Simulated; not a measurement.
# PCe2O2, r2SCAN: a self-consistent calculation at fixed positions

Program: an electronic-structure code (development build), plane waves with its own PAW datasets. The cell is a known structure type with other elements put in, at an estimated volume. It was generated, and needn't be a real material.

## Input

Lengths are in Å, energies in eV and positions fractional. Keys for the starting density, mixing and convergence are left out.

```yaml
crystal:
  lattice:
    - [0.0, 3.92757579, 0.0]
    - [3.92757579, 0.0, 0.0]
    - [1.96378739, 1.96378739, -6.22545529]
  atoms:
    - { symbol: P, position: [0.0, 0.0, 0.0] }
    - { symbol: Ce, position: [0.344, 0.344, 0.312] }
    - { symbol: Ce, position: [0.656, 0.656, 0.688] }
    - { symbol: O, position: [0.25, 0.75, 0.5] }
    - { symbol: O, position: [0.75, 0.25, 0.5] }
kpoints:
  mp_grid: { grid: [5, 5, 3], shift: [0.5, 0.5, 0.0] }
magnetization:
  spin_polarized: false
scf:
  occupations: { method: fermi_dirac }
  lower_state_search: standard
hamiltonian:
  pseudopotentials: { kind: paw }
  xc: r2scan
basis:
  ecutwfc: 500
```

## Result

- Free energy: -15084.7735 eV per cell, -3016.9547 eV per atom (its zero depends on the PAW datasets)
- Energy extrapolated to zero smearing: -15084.6060 eV per cell
- Valence electrons: 41
- k-points at the start of the run: 24
- Spin: not polarised

Electrons near each atom are the smooth valence density's integral over a sphere (radii in Å: P 1.39, Ce 1.40, O 0.95). The spheres may overlap, only waves up to 11 Å⁻¹ are summed, and the values aren't ionic charges.

| Atom | Electrons |
|---|---|
| P 1 | 4.27 |
| Ce 2 | 9.37 |
| Ce 3 | 9.37 |
| O 4 | 5.80 |
| O 5 | 5.80 |

Long-wave Fourier components of the smooth valence density, as its integral over the cell times exp(-iG·r), in electrons:

| h k l | d, Å | Re | Im |
|---|---|---|---|
| 0 0 1 | 6.226 | -14.2 | 0.00 |
| 0 1 0 | 3.746 | -4.14 | 0.00 |
| 0 1 1 | 3.746 | -4.14 | 0.00 |
| 1 0 0 | 3.746 | -4.14 | 0.00 |
| 1 0 1 | 3.746 | -4.14 | 0.00 |
| 0 0 2 | 3.113 | 4.35 | 0.00 |
| 0 1 2 | 2.853 | 9.78 | 0.00 |
| 0 1 -1 | 2.853 | 9.78 | 0.00 |
| 1 0 2 | 2.853 | 9.78 | 0.00 |
| 1 0 -1 | 2.853 | 9.78 | 0.00 |
| 1 1 1 | 2.777 | 0.69 | 0.00 |
| 1 -1 0 | 2.777 | 0.69 | 0.00 |
| 1 1 0 | 2.536 | 6.54 | 0.00 |
| 1 1 2 | 2.536 | 6.54 | 0.00 |

This state isn't known to be the ground state.
